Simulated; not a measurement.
# N8Zr4, r2SCAN: a self-consistent calculation at fixed positions

Program: an electronic-structure code (development build), plane waves with its own PAW datasets. The cell is a known structure type with other elements put in, then strained and with its atoms displaced. It was generated, and needn't be a real material.

## Input

Lengths are in Å, energies in eV and positions fractional. Keys for the starting density, mixing and convergence are left out.

```yaml
crystal:
  lattice:
    - [4.960568, 0.145871, -0.047609]
    - [-2.353956, 4.056382, 0.068977]
    - [-0.078226, 0.085705, 7.601766]
  atoms:
    - { symbol: "N", position: [0.870381, 0.67899, 0.251927] }
    - { symbol: "N", position: [0.18553, 0.846772, 0.780773] }
    - { symbol: "N", position: [0.349024, 0.154974, 0.245187] }
    - { symbol: "N", position: [0.183196, 0.36108, 0.746121] }
    - { symbol: "N", position: [0.831193, 0.155973, 0.255875] }
    - { symbol: "N", position: [0.656321, 0.782494, 0.750578] }
    - { symbol: Zr, position: [0.341366, 0.681486, 0.054832] }
    - { symbol: Zr, position: [0.667261, 0.320521, 0.570011] }
    - { symbol: Zr, position: [0.360305, 0.683399, 0.455379] }
    - { symbol: Zr, position: [0.671272, 0.339493, 0.932808] }
    - { symbol: "N", position: [0.981625, 0.989039, 0.967071] }
    - { symbol: "N", position: [0.997538, 0.024049, 0.484728] }
kpoints:
  mp_grid: { grid: [4, 5, 3], shift: [0.5, 0.0, 0.5] }
magnetization:
  spin_polarized: false
scf:
  occupations: { method: fermi_dirac }
  lower_state_search: "off"
hamiltonian:
  pseudopotentials: { kind: paw }
  xc: r2scan
basis:
  ecutwfc: 500
```

## Result

- Free energy: -19838.0723 eV per cell, -1653.1727 eV per atom (its zero depends on the PAW datasets)
- Energy extrapolated to zero smearing: -19837.9191 eV per cell
- Valence electrons: 88
- k-points at the start of the run: 30
- Spin: not polarised

Electrons near each atom are the smooth valence density's integral over a sphere (radii in Å: N 1.02, Zr 1.40). The spheres may overlap, only waves up to 11 Å⁻¹ are summed, and the values aren't ionic charges.

| Atom | Electrons |
|---|---|
| N 1 | 4.32 |
| N 2 | 4.43 |
| N 3 | 4.37 |
| N 4 | 4.40 |
| N 5 | 4.34 |
| N 6 | 4.46 |
| Zr 7 | 9.87 |
| Zr 8 | 9.96 |
| Zr 9 | 9.90 |
| Zr 10 | 9.95 |
| N 11 | 4.36 |
| N 12 | 4.34 |

Long-wave Fourier components of the smooth valence density, as its integral over the cell times exp(-iG·r), in electrons:

| h k l | d, Å | Re | Im |
|---|---|---|---|
| 0 0 1 | 7.599 | 0.49 | 2.77 |
| 1 0 0 | 4.364 | -6.05 | 0.84 |
| 1 -1 0 | 4.137 | -4.57 | 0.26 |
| 0 1 0 | 4.123 | -2.65 | 1.32 |
| 0 0 2 | 3.800 | 5.95 | 2.70 |
| 1 0 -1 | 3.794 | 3.18 | 0.60 |
| 1 0 1 | 3.774 | -1.38 | -2.03 |
| 1 -1 -1 | 3.679 | -2.58 | -2.99 |
| 0 1 1 | 3.660 | 2.02 | -1.17 |
| 1 -1 1 | 3.590 | 1.59 | -1.38 |
| 0 1 -1 | 3.589 | -2.47 | 4.43 |
| 1 0 -2 | 2.874 | -5.23 | -2.70 |
| 1 0 2 | 2.857 | -5.61 | 2.53 |
| 1 -1 -2 | 2.840 | -6.08 | 0.99 |

This state isn't known to be the ground state.
